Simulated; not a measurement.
# Cs2Li2S4, PBE: a self-consistent calculation at fixed positions

Program: an electronic-structure code (development build), plane waves with its own PAW datasets. The cell is a known structure type with other elements put in, then strained and with its atoms displaced. It was generated, and needn't be a real material.

## Input

Lengths are in Å, energies in eV and positions fractional. Keys for the starting density, mixing and convergence are left out.

```yaml
crystal:
  lattice:
    - [2.008629, 3.609382, 0.033867]
    - [-1.912008, 3.553597, -0.078684]
    - [0.43802, -0.1007, 15.082665]
  atoms:
    - { symbol: Cs, position: [0.333323, 0.260554, 0.244854] }
    - { symbol: Cs, position: [0.663309, 0.703267, 0.741206] }
    - { symbol: Li, position: [0.952592, 0.081198, 0.009715] }
    - { symbol: Li, position: [0.037646, 0.911391, 0.496137] }
    - { symbol: S, position: [0.317865, 0.367086, 0.599505] }
    - { symbol: S, position: [0.737035, 0.606929, 0.106698] }
    - { symbol: S, position: [0.356791, 0.306228, 0.906544] }
    - { symbol: S, position: [0.666095, 0.652622, 0.411977] }
kpoints:
  mp_grid: { grid: [5, 5, 2], shift: [0.5, 0.5, 0.5] }
magnetization:
  spin_polarized: false
scf:
  occupations: { method: fermi_dirac }
  lower_state_search: "off"
hamiltonian:
  pseudopotentials: { kind: paw }
  xc: pbe
basis:
  ecutwfc: 420
```

## Result

- Free energy: -15361.2165 eV per cell, -1920.1521 eV per atom (its zero depends on the PAW datasets)
- Energy extrapolated to zero smearing: -15360.9872 eV per cell
- Valence electrons: 48
- k-points at the start of the run: 25
- Spin: not polarised

Electrons near each atom are the smooth valence density's integral over a sphere (radii in Å: Cs 1.40, Li 1.40, S 1.32). The spheres may overlap, only waves up to 11 Å⁻¹ are summed, and the values aren't ionic charges.

| Atom | Electrons |
|---|---|
| Cs 1 | 6.73 |
| Cs 2 | 6.73 |
| Li 3 | 2.66 |
| Li 4 | 2.62 |
| S 5 | 5.08 |
| S 6 | 5.14 |
| S 7 | 5.00 |
| S 8 | 5.03 |

Long-wave Fourier components of the smooth valence density, as its integral over the cell times exp(-iG·r), in electrons:

| h k l | d, Å | Re | Im |
|---|---|---|---|
| 0 0 1 | 15.063 | -0.46 | -0.30 |
| 0 0 2 | 7.531 | -1.88 | -2.06 |
| 0 0 3 | 5.021 | -0.69 | -0.41 |
| 0 0 4 | 3.766 | 1.57 | 2.86 |
| 1 1 0 | 3.580 | -8.70 | -0.44 |
| 1 1 -1 | 3.494 | 0.98 | -1.23 |
| 1 0 0 | 3.476 | -5.49 | 0.66 |
| 1 1 1 | 3.472 | -2.04 | 0.02 |
| 1 0 1 | 3.421 | 0.65 | 0.19 |
| 0 1 0 | 3.395 | -5.59 | -0.82 |
| 1 0 -1 | 3.355 | 0.47 | 2.36 |
| 0 1 -1 | 3.353 | 2.19 | -3.24 |
| 0 1 1 | 3.272 | -1.12 | -3.78 |
| 1 1 -2 | 3.251 | 6.99 | 0.38 |

This state isn't known to be the ground state.
